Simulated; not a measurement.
# OBH, B3LYP5: a self-consistent calculation at fixed positions

Program: an electronic-structure code (development build), plane waves with its own PAW datasets. The system is an isolated atom, molecule or cluster in a periodic box.

## Input

Lengths are in Å, energies in eV and positions fractional. Keys for the starting density, mixing and convergence are left out.

```yaml
crystal:
  lattice:
    - [10.537421, 0.0, 0.0]
    - [0.0, 10.832402, 0.0]
    - [0.0, 0.0, 12.920546]
  atoms:
    - { symbol: O, position: [0.502817474, 0.516356393, 0.405479922] }
    - { symbol: B, position: [0.497182526, 0.506854662, 0.507740276] }
    - { symbol: H, position: [0.497879138, 0.483643607, 0.594520078] }
kpoints:
  mp_grid: { grid: [1, 1, 1], shift: [0, 0, 0] }
magnetization:
  spin_polarized: false
scf:
  occupations: { method: fermi_dirac }
hamiltonian:
  pseudopotentials: { kind: paw }
  xc: b3lyp5
basis:
  ecutwfc: 420
```

## Result

- Free energy: -740.4797 eV per cell, -246.8266 eV per atom (its zero depends on the PAW datasets)
- Valence electrons: 10
- k-points at the start of the run: 1
- Spin: not polarised

Electrons near each atom are the smooth valence density's integral over a sphere (radii in Å: O 0.95, B 1.15, H 0.66). The spheres may overlap, only waves up to 11 Å⁻¹ are summed, and the values aren't ionic charges.

| Atom | Electrons |
|---|---|
| O 1 | 5.69 |
| B 2 | 3.66 |
| H 3 | 0.79 |

Long-wave Fourier components of the smooth valence density, as its integral over the cell times exp(-iG·r), in electrons:

| h k l | d, Å | Re | Im |
|---|---|---|---|
| 0 0 1 | 12.921 | -8.48 | -2.90 |
| 0 1 0 | 10.832 | -9.58 | 0.65 |
| 1 0 0 | 10.537 | -9.60 | 0.06 |
| 0 1 1 | 8.301 | 8.53 | 2.25 |
| 0 1 -1 | 8.301 | 7.72 | -3.33 |
| 1 0 1 | 8.166 | 8.21 | 2.76 |
| 1 0 -1 | 8.166 | 8.07 | -2.84 |
| 1 1 0 | 7.553 | 9.19 | -0.68 |
| 1 -1 0 | 7.553 | 9.21 | 0.57 |
| 1 1 1 | 6.521 | -8.25 | -2.14 |
| 1 1 -1 | 6.521 | -7.33 | 3.25 |
| 1 -1 1 | 6.521 | -7.49 | -3.18 |
| 1 -1 -1 | 6.521 | -8.13 | 2.23 |
| 0 0 2 | 6.460 | 4.70 | 4.48 |

This state isn't known to be the ground state.
